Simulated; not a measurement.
# Sr6Ga2N6, a composed functional: a self-consistent calculation at fixed positions

Program: an electronic-structure code (development build), plane waves with its own PAW datasets. The cell is a known structure type with other elements put in, at an estimated volume, with no exact symmetry. It was generated, and needn't be a real material.

## Input

Lengths are in Å, energies in eV and positions fractional. Keys for the starting density, mixing and convergence are left out.

```yaml
crystal:
  lattice:
    - [7.24167608, -0.0696794, -0.08478555]
    - [-3.68118159, 6.84385405, 0.26686692]
    - [-0.06048135, 0.18489914, 5.21583759]
  atoms:
    - { symbol: Sr, position: [0.360536, 0.25528, 0.256653] }
    - { symbol: Sr, position: [0.066749, 0.348657, 0.741254] }
    - { symbol: Sr, position: [0.712501, 0.080359, 0.241618] }
    - { symbol: Sr, position: [0.623664, 0.700574, 0.794392] }
    - { symbol: Sr, position: [0.918755, 0.641241, 0.25474] }
    - { symbol: Sr, position: [0.261663, 0.909589, 0.762214] }
    - { symbol: Ga, position: [0.317281, 0.65787, 0.27632] }
    - { symbol: Ga, position: [0.673535, 0.34529, 0.732224] }
    - { symbol: "N", position: [0.09515, 0.416813, 0.271624] }
    - { symbol: "N", position: [0.701723, 0.092056, 0.719407] }
    - { symbol: "N", position: [0.568482, 0.701973, 0.247971] }
    - { symbol: "N", position: [0.915852, 0.600723, 0.746327] }
    - { symbol: "N", position: [0.29755, 0.911662, 0.272595] }
    - { symbol: "N", position: [0.356233, 0.308547, 0.773608] }
kpoints:
  mp_grid: { grid: [3, 3, 4], shift: [0.0, 0.0, 0.5] }
magnetization:
  spin_polarized: false
scf:
  occupations: { method: methfessel_paxton, width: 0.11 }
  lower_state_search: "off"
hamiltonian:
  pseudopotentials: { kind: paw }
  xc: { exchange: rpbe, correlation: vwn5 }
basis:
  ecutwfc: 420
```

## Result

- Free energy: -31571.3491 eV per cell, -2255.0964 eV per atom (its zero depends on the PAW datasets)
- Energy extrapolated to zero smearing: -31571.3491 eV per cell
- Valence electrons: 116
- k-points at the start of the run: 18
- Spin: not polarised

Electrons near each atom are the smooth valence density's integral over a sphere (radii in Å: Sr 1.40, Ga 1.40, N 1.02). The spheres may overlap, only waves up to 11 Å⁻¹ are summed, and the values aren't ionic charges.

| Atom | Electrons |
|---|---|
| Sr 1 | 8.17 |
| Sr 2 | 8.35 |
| Sr 3 | 8.17 |
| Sr 4 | 8.18 |
| Sr 5 | 8.22 |
| Sr 6 | 8.15 |
| Ga 7 | 13.49 |
| Ga 8 | 12.46 |
| N 9 | 4.92 |
| N 10 | 4.76 |
| N 11 | 5.01 |
| N 12 | 4.85 |
| N 13 | 4.83 |
| N 14 | 4.77 |

Long-wave Fourier components of the smooth valence density, as the integral over the cell of the density times exp(-iG·r), in electrons:

| h k l | d, Å | Re | Im |
|---|---|---|---|
| 0 1 0 | 6.796 | -15.0 | 0.28 |
| 1 -1 0 | 6.436 | -15.3 | -0.19 |
| 1 0 0 | 6.344 | -11.3 | -2.50 |
| 0 0 1 | 5.206 | -2.65 | -0.30 |
| 0 1 1 | 4.276 | 18.3 | -0.40 |
| 1 -1 -1 | 4.155 | -10.8 | -3.16 |
| 1 0 1 | 4.049 | -18.3 | 3.29 |
| 0 1 -1 | 4.003 | -15.7 | 3.31 |
| 1 0 -1 | 4.001 | 16.2 | -0.47 |
| 1 -1 1 | 3.948 | 19.5 | 2.17 |
| 1 -2 0 | 3.871 | -2.89 | -0.02 |
| 1 1 0 | 3.811 | -2.82 | -1.24 |
| 2 -1 0 | 3.620 | -5.57 | -3.05 |
| 0 2 0 | 3.398 | -14.4 | -2.42 |

This state isn't known to be the ground state.
